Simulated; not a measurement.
# Si4Ir4Ca3, r2SCAN: a self-consistent calculation at fixed positions

Program: an electronic-structure code (development build), plane waves with its own PAW datasets. The cell is strained, with displaced atoms. It was generated, and needn't be a real material.

## Input

Lengths are in Å, energies in eV and positions fractional. Keys for the starting density, mixing and convergence are left out.

```yaml
crystal:
  lattice:
    - [-3.692937, 3.465369, 3.683286]
    - [3.534374, -3.54494, 3.604293]
    - [3.817415, 3.669417, -3.762856]
  atoms:
    - { symbol: Si, position: [0.634299, 0.638142, 0.638965] }
    - { symbol: Si, position: [0.346482, 0.972961, 0.989493] }
    - { symbol: Si, position: [0.016164, 0.014804, 0.380639] }
    - { symbol: Si, position: [0.988448, 0.37422, 0.993575] }
    - { symbol: Ir, position: [0.26055, 0.276022, 0.258251] }
    - { symbol: Ir, position: [0.72653, 0.01327, 0.002119] }
    - { symbol: Ir, position: [0.010926, 0.006614, 0.729859] }
    - { symbol: Ir, position: [0.993505, 0.71815, 0.012275] }
    - { symbol: Ca, position: [0.00407, 0.511747, 0.499641] }
    - { symbol: Ca, position: [0.504752, 0.001702, 0.507579] }
    - { symbol: Ca, position: [0.514384, 0.510957, 0.999354] }
kpoints:
  mp_grid: { grid: [4, 4, 4], shift: [0.0, 0.5, 0.0] }
magnetization:
  spin_polarized: false
scf:
  occupations: { method: gaussian, width: 0.0297 }
  lower_state_search: "off"
hamiltonian:
  pseudopotentials: { kind: paw }
  xc: r2scan
basis:
  ecutwfc: 500
```

## Result

- Free energy: -55825.4449 eV per cell, -5075.0404 eV per atom (its zero depends on the PAW datasets)
- Energy extrapolated to zero smearing: -55825.4438 eV per cell
- Valence electrons: 114
- k-points at the start of the run: 32
- Spin: not polarised

Electrons near each atom are the smooth valence density's integral over a sphere (radii in Å: Si 1.40, Ir 1.40, Ca 1.40). The spheres may overlap, only waves up to 11 Å⁻¹ are summed, and the values aren't ionic charges.

| Atom | Electrons |
|---|---|
| Si 1 | 3.99 |
| Si 2 | 4.16 |
| Si 3 | 3.99 |
| Si 4 | 4.57 |
| Ir 5 | 16.45 |
| Ir 6 | 16.46 |
| Ir 7 | 16.48 |
| Ir 8 | 16.63 |
| Ca 9 | 8.57 |
| Ca 10 | 8.59 |
| Ca 11 | 8.57 |

Long-wave Fourier components of the smooth valence density, as its integral over the cell times exp(-iG·r), in electrons:

| h k l | d, Å | Re | Im |
|---|---|---|---|
| 1 0 -1 | 5.285 | 17.3 | 2.77 |
| 0 0 1 | 5.204 | 19.5 | -0.50 |
| 0 1 -1 | 5.149 | 15.5 | -2.82 |
| 0 1 0 | 5.063 | 16.7 | -0.48 |
| 1 0 0 | 5.042 | 19.1 | -0.04 |
| 1 -1 0 | 5.032 | 16.0 | 0.27 |
| 1 -1 -1 | 3.672 | 7.02 | -0.10 |
| 1 1 -1 | 3.641 | 5.52 | -1.87 |
| 1 -1 1 | 3.565 | 8.46 | -0.35 |
| 1 0 -2 | 3.070 | -8.01 | 22.7 |
| 1 1 -2 | 3.049 | -10.6 | 18.4 |
| 0 1 -2 | 3.011 | -8.76 | 20.6 |
| 2 -1 -1 | 2.976 | -8.21 | -19.3 |
| 2 0 -1 | 2.970 | -9.41 | -18.9 |

This state isn't known to be the ground state.
